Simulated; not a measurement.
# Cs2PAgCl6, LDA: a self-consistent calculation at fixed positions

Program: an electronic-structure code (development build), plane waves with its own PAW datasets. The cell is a known structure type with other elements put in, at an estimated volume, with no exact symmetry. It was generated, and needn't be a real material.

## Input

Lengths are in Å, energies in eV and positions fractional. Keys for the starting density, mixing and convergence are left out.

```yaml
crystal:
  lattice:
    - [-0.05495009, 5.4098937, 5.53394563]
    - [5.26340128, -0.01887272, 5.49786927]
    - [5.28129177, 5.39170784, -0.03676422]
  atoms:
    - { symbol: Cs, position: [0.246026, 0.26327, 0.243764] }
    - { symbol: Cs, position: [0.753731, 0.742603, 0.754562] }
    - { symbol: P, position: [0.993925, 0.001062, 0.006836] }
    - { symbol: Ag, position: [0.501626, 0.487425, 0.504118] }
    - { symbol: Cl, position: [0.762247, 0.244713, 0.243841] }
    - { symbol: Cl, position: [0.25612, 0.745857, 0.251857] }
    - { symbol: Cl, position: [0.242574, 0.753942, 0.755572] }
    - { symbol: Cl, position: [0.753555, 0.234294, 0.759698] }
    - { symbol: Cl, position: [0.234607, 0.2534, 0.75322] }
    - { symbol: Cl, position: [0.749983, 0.759805, 0.246404] }
kpoints:
  mp_grid: { grid: [3, 3, 3], shift: [0.0, 0.0, 0.5] }
magnetization:
  spin_polarized: false
scf:
  occupations: { method: cold, width: 0.0481 }
  lower_state_search: "off"
hamiltonian:
  pseudopotentials: { kind: paw }
  xc: lda
basis:
  ecutwfc: 420
```

## Result

- Free energy: -25468.1809 eV per cell, -2546.8181 eV per atom (its zero depends on the PAW datasets)
- Energy extrapolated to zero smearing: -25468.1809 eV per cell
- Valence electrons: 84
- k-points at the start of the run: 14
- Spin: not polarised

Electrons near each atom are the smooth valence density's integral over a sphere (radii in Å: Cs 1.40, P 1.39, Ag 1.40, Cl 1.28). The spheres may overlap, only waves up to 11 Å⁻¹ are summed, and the values aren't ionic charges.

| Atom | Electrons |
|---|---|
| Cs 1 | 6.65 |
| Cs 2 | 6.65 |
| P 3 | 3.67 |
| Ag 4 | 17.81 |
| Cl 5 | 6.11 |
| Cl 6 | 6.09 |
| Cl 7 | 6.09 |
| Cl 8 | 6.09 |
| Cl 9 | 6.09 |
| Cl 10 | 6.08 |

Long-wave Fourier components of the smooth valence density, as its integral over the cell times exp(-iG·r), in electrons:

| h k l | d, Å | Re | Im |
|---|---|---|---|
| 1 0 0 | 6.292 | -11.8 | 0.27 |
| 0 0 1 | 6.263 | -11.9 | 0.29 |
| 0 1 0 | 6.236 | -13.1 | -1.29 |
| 1 1 1 | 6.207 | -12.8 | -0.77 |
| 1 1 0 | 5.534 | 19.0 | 1.63 |
| 1 0 1 | 5.410 | 18.9 | 0.50 |
| 0 1 1 | 5.299 | 18.9 | 0.64 |
| 0 1 -1 | 3.869 | 16.5 | 0.91 |
| 2 1 1 | 3.868 | 16.5 | 0.01 |
| 1 0 -1 | 3.853 | 16.5 | 0.15 |
| 1 2 1 | 3.802 | 16.2 | 2.34 |
| 1 -1 0 | 3.799 | 16.3 | 0.82 |
| 1 1 2 | 3.773 | 16.2 | 0.58 |
| 2 1 0 | 3.331 | -12.1 | -0.75 |

This state isn't known to be the ground state.
